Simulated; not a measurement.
# S2As2Se4, a composed functional: a self-consistent calculation at fixed positions

Program: an electronic-structure code (development build), plane waves with its own PAW datasets. The cell is a known structure type with other elements put in, at an estimated volume. It was generated, and needn't be a real material.

## Input

Lengths are in Å, energies in eV and positions fractional. Keys for the starting density, mixing and convergence are left out.

```yaml
crystal:
  lattice:
    - [5.695478, 0.0, 0.0]
    - [-0.15148, 5.723808, 0.0]
    - [-0.083112, -0.27386, 5.715333]
  atoms:
    - { symbol: S, position: [0.28051, 0.71827, 0.05509] }
    - { symbol: S, position: [0.71949, 0.28173, 0.94491] }
    - { symbol: As, position: [0.19532, 0.25035, 0.46241] }
    - { symbol: As, position: [0.80468, 0.74965, 0.53759] }
    - { symbol: Se, position: [0.2405, 0.73007, 0.50507] }
    - { symbol: Se, position: [0.7595, 0.26993, 0.49493] }
    - { symbol: Se, position: [0.25594, 0.26957, 0.03252] }
    - { symbol: Se, position: [0.74406, 0.73043, 0.96748] }
kpoints:
  mp_grid: { grid: [3, 3, 3], shift: [0.5, 0.0, 0.0] }
magnetization:
  spin_polarized: false
scf:
  occupations: { method: fermi_dirac }
  lower_state_search: "off"
hamiltonian:
  pseudopotentials: { kind: paw }
  xc: { exchange: r2scan, correlation: pbe }
basis:
  ecutwfc: 500
```

## Result

- Free energy: -33446.3431 eV per cell, -4180.7929 eV per atom (its zero depends on the PAW datasets)
- Energy extrapolated to zero smearing: -33446.2674 eV per cell
- Valence electrons: 106
- k-points at the start of the run: 14
- Spin: not polarised

Electrons near each atom are the smooth valence density's integral over a sphere (radii in Å: S 1.32, As 1.40, Se 1.40). The spheres may overlap, only waves up to 11 Å⁻¹ are summed, and the values aren't ionic charges.

| Atom | Electrons |
|---|---|
| S 1 | 5.07 |
| S 2 | 5.07 |
| As 3 | 13.81 |
| As 4 | 13.81 |
| Se 5 | 14.88 |
| Se 6 | 14.88 |
| Se 7 | 14.79 |
| Se 8 | 14.79 |

Long-wave Fourier components of the smooth valence density, as its integral over the cell times exp(-iG·r), in electrons:

| h k l | d, Å | Re | Im |
|---|---|---|---|
| 0 1 0 | 5.717 | -8.88 | 0.00 |
| 0 0 1 | 5.715 | -17.1 | 0.00 |
| 1 0 0 | 5.693 | 7.65 | 0.00 |
| 0 1 -1 | 4.142 | 7.71 | 0.00 |
| 1 -1 0 | 4.090 | 14.9 | 0.00 |
| 1 0 -1 | 4.066 | 0.54 | 0.00 |
| 1 0 1 | 4.002 | -23.2 | 0.00 |
| 1 1 0 | 3.980 | -14.5 | 0.00 |
| 0 1 1 | 3.949 | -9.98 | 0.00 |
| 1 -1 1 | 3.363 | 23.7 | 0.00 |
| 1 1 -1 | 3.336 | -18.7 | 0.00 |
| 1 -1 -1 | 3.291 | 17.9 | 0.00 |
| 1 1 1 | 3.200 | -20.5 | 0.00 |
| 0 2 0 | 2.859 | -64.1 | 0.00 |

This state isn't known to be the ground state.
